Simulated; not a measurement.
# In3Er, a composed functional: a self-consistent calculation at fixed positions

Program: an electronic-structure code (development build), plane waves with its own PAW datasets. The cell is strained, with displaced atoms. It was generated, and needn't be a real material.

## Input

Lengths are in Å, energies in eV and positions fractional. Keys for the starting density, mixing and convergence are left out.

```yaml
crystal:
  lattice:
    - [4.645049, 0.079229, 0.034004]
    - [0.079229, 4.583492, -0.015548]
    - [0.034004, -0.015548, 4.489506]
  atoms:
    - { symbol: In, position: [0.951604, 0.474847, 0.545574] }
    - { symbol: In, position: [0.524694, 0.975207, 0.564184] }
    - { symbol: In, position: [0.51562, 0.528561, 0.048022] }
    - { symbol: Er, position: [0.012579, 0.9732, 0.05442] }
kpoints:
  mp_grid: { grid: [4, 4, 4], shift: [0.0, 0.0, 0.0] }
magnetization:
  spin_polarized: false
scf:
  occupations: { method: fermi_dirac }
  lower_state_search: "off"
hamiltonian:
  pseudopotentials: { kind: paw }
  xc: { exchange: pbe, correlation: pbe }
basis:
  ecutwfc: 420
```

## Result

- Free energy: -28880.9284 eV per cell, -7220.2321 eV per atom (its zero depends on the PAW datasets)
- Energy extrapolated to zero smearing: -28880.6476 eV per cell
- Valence electrons: 61
- k-points at the start of the run: 36
- Spin: not polarised

Electrons near each atom are the smooth valence density's integral over a sphere (radii in Å: In 1.40, Er 1.40). The spheres may overlap, only waves up to 11 Å⁻¹ are summed, and the values aren't ionic charges.

| Atom | Electrons |
|---|---|
| In 1 | 11.54 |
| In 2 | 11.53 |
| In 3 | 11.53 |
| Er 4 | 20.06 |

Long-wave Fourier components of the smooth valence density, as its integral over the cell times exp(-iG·r), in electrons:

| h k l | d, Å | Re | Im |
|---|---|---|---|
| 1 0 0 | 4.643 | 7.61 | 4.12 |
| 0 1 0 | 4.581 | 7.84 | 4.78 |
| 0 0 1 | 4.489 | 7.60 | -2.23 |
| 1 1 0 | 3.318 | 7.69 | -4.52 |
| 1 0 1 | 3.252 | 5.23 | -7.50 |
| 0 1 -1 | 3.218 | 5.67 | 5.62 |
| 1 -1 0 | 3.206 | 7.07 | -1.76 |
| 1 0 -1 | 3.203 | 7.85 | -0.17 |
| 0 1 1 | 3.195 | 7.94 | 2.05 |
| 1 1 1 | 2.676 | 31.5 | -8.51 |
| 1 1 -1 | 2.662 | 29.9 | 13.0 |
| 1 -1 1 | 2.628 | 29.0 | -14.1 |
| 1 -1 -1 | 2.590 | 31.5 | 7.01 |
| 2 0 0 | 2.321 | 27.6 | -1.43 |

This state isn't known to be the ground state.
